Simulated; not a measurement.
# TeBrBi, PBE: a self-consistent calculation at fixed positions

Program: an electronic-structure code (development build), plane waves with its own PAW datasets. The cell is a known structure type with other elements put in, at an estimated volume. It was generated, and needn't be a real material.

## Input

Lengths are in Å, energies in eV and positions fractional. Keys for the starting density, mixing and convergence are left out.

```yaml
crystal:
  lattice:
    - [4.212768, 0.0, 0.0]
    - [-2.106384, 3.648368, 0.0]
    - [0.0, 0.0, 6.625465]
  atoms:
    - { symbol: Te, position: [0.6667, 0.3333, 0.4227] }
    - { symbol: Br, position: [0.3333, 0.6667, 0.7214] }
    - { symbol: Bi, position: [0.0, 0.0, 0.0] }
kpoints:
  mp_grid: { grid: [5, 5, 3], shift: [0.0, 0.0, 0.0] }
magnetization:
  spin_polarized: false
scf:
  occupations: { method: fermi_dirac }
  lower_state_search: "off"
hamiltonian:
  pseudopotentials: { kind: paw }
  xc: pbe
basis:
  ecutwfc: 420
```

## Result

- Free energy: -22158.8234 eV per cell, -7386.2745 eV per atom (its zero depends on the PAW datasets)
- Energy extrapolated to zero smearing: -22158.7852 eV per cell
- Valence electrons: 38
- k-points at the start of the run: 24
- Spin: not polarised

Electrons near each atom are the smooth valence density's integral over a sphere (radii in Å: Te 1.40, Br 1.40, Bi 1.40). The spheres may overlap, only waves up to 11 Å⁻¹ are summed, and the values aren't ionic charges.

| Atom | Electrons |
|---|---|
| Te 1 | 13.90 |
| Br 2 | 6.01 |
| Bi 3 | 12.57 |

Long-wave Fourier components of the smooth valence density, as its integral over the cell times exp(-iG·r), in electrons:

| h k l | d, Å | Re | Im |
|---|---|---|---|
| 0 0 1 | 6.625 | -0.76 | -0.98 |
| 0 1 0 | 3.648 | 2.04 | -6.11 |
| 1 0 0 | 3.648 | 2.04 | 6.11 |
| 1 -1 0 | 3.648 | 2.04 | -6.11 |
| 0 0 2 | 3.313 | 11.2 | 7.30 |
| 0 1 1 | 3.196 | 6.26 | 7.81 |
| 0 1 -1 | 3.196 | 19.6 | 6.31 |
| 1 0 1 | 3.196 | 19.6 | -6.31 |
| 1 0 -1 | 3.196 | 6.26 | -7.81 |
| 1 -1 1 | 3.196 | 6.27 | 7.81 |
| 1 -1 -1 | 3.196 | 19.6 | 6.30 |
| 0 1 2 | 2.453 | 10.8 | -8.02 |
| 0 1 -2 | 2.453 | -1.14 | -2.38 |
| 1 0 2 | 2.453 | -1.14 | 2.38 |

This state isn't known to be the ground state.
